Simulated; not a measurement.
# NaBiCs2Cl6, PBE: a self-consistent calculation at fixed positions

Program: an electronic-structure code (development build), plane waves with its own PAW datasets. The cell is strained, with displaced atoms. It was generated, and needn't be a real material.

## Input

Lengths are in Å, energies in eV and positions fractional. Keys for the starting density, mixing and convergence are left out.

```yaml
crystal:
  lattice:
    - [0.049673, 5.585029, 5.37532]
    - [5.494588, 0.011174, 5.413818]
    - [5.47868, 5.60762, 0.027082]
  atoms:
    - { symbol: Na, position: [0.024049, 0.937026, 0.01538] }
    - { symbol: Bi, position: [0.501864, 0.528368, 0.491698] }
    - { symbol: Cs, position: [0.217885, 0.236679, 0.245213] }
    - { symbol: Cs, position: [0.724194, 0.783753, 0.726498] }
    - { symbol: Cl, position: [0.725202, 0.274224, 0.243621] }
    - { symbol: Cl, position: [0.237399, 0.741017, 0.264884] }
    - { symbol: Cl, position: [0.296081, 0.753547, 0.705433] }
    - { symbol: Cl, position: [0.739987, 0.242287, 0.76194] }
    - { symbol: Cl, position: [0.270668, 0.27559, 0.698616] }
    - { symbol: Cl, position: [0.720707, 0.73743, 0.26708] }
kpoints:
  mp_grid: { grid: [3, 3, 3], shift: [0.5, 0.0, 0.0] }
magnetization:
  spin_polarized: false
scf:
  occupations: { method: fermi_dirac }
  lower_state_search: "off"
hamiltonian:
  pseudopotentials: { kind: paw }
  xc: pbe
basis:
  ecutwfc: 420
```

## Result

- Free energy: -31716.1180 eV per cell, -3171.6118 eV per atom (its zero depends on the PAW datasets)
- Energy extrapolated to zero smearing: -31716.1180 eV per cell
- Valence electrons: 84
- k-points at the start of the run: 14
- Spin: not polarised

Electrons near each atom are the smooth valence density's integral over a sphere (radii in Å: Na 1.40, Bi 1.40, Cs 1.40, Cl 1.28). The spheres may overlap, only waves up to 11 Å⁻¹ are summed, and the values aren't ionic charges.

| Atom | Electrons |
|---|---|
| Na 1 | 8.23 |
| Bi 2 | 12.83 |
| Cs 3 | 6.67 |
| Cs 4 | 6.67 |
| Cl 5 | 6.21 |
| Cl 6 | 6.22 |
| Cl 7 | 6.31 |
| Cl 8 | 6.18 |
| Cl 9 | 6.23 |
| Cl 10 | 6.36 |

Long-wave Fourier components of the smooth valence density, as the integral over the cell of the density times exp(-iG·r), in electrons:

| h k l | d, Å | Re | Im |
|---|---|---|---|
| 1 1 1 | 6.357 | -5.99 | 2.30 |
| 0 1 0 | 6.340 | -5.12 | 5.02 |
| 0 0 1 | 6.314 | -9.30 | -1.95 |
| 1 0 0 | 6.280 | -8.66 | -0.85 |
| 1 0 1 | 5.591 | 18.9 | -1.98 |
| 0 1 1 | 5.461 | 18.7 | 0.11 |
| 1 1 0 | 5.381 | 18.8 | -1.87 |
| 1 1 2 | 3.919 | 16.0 | 2.91 |
| 1 -1 0 | 3.895 | 15.3 | 0.29 |
| 0 1 -1 | 3.881 | 15.5 | -2.39 |
| 2 1 1 | 3.873 | 15.6 | -0.82 |
| 1 2 1 | 3.856 | 14.7 | 3.13 |
| 1 0 -1 | 3.810 | 17.5 | 3.93 |
| 2 1 2 | 3.360 | -0.30 | 0.50 |

This state isn't known to be the ground state.
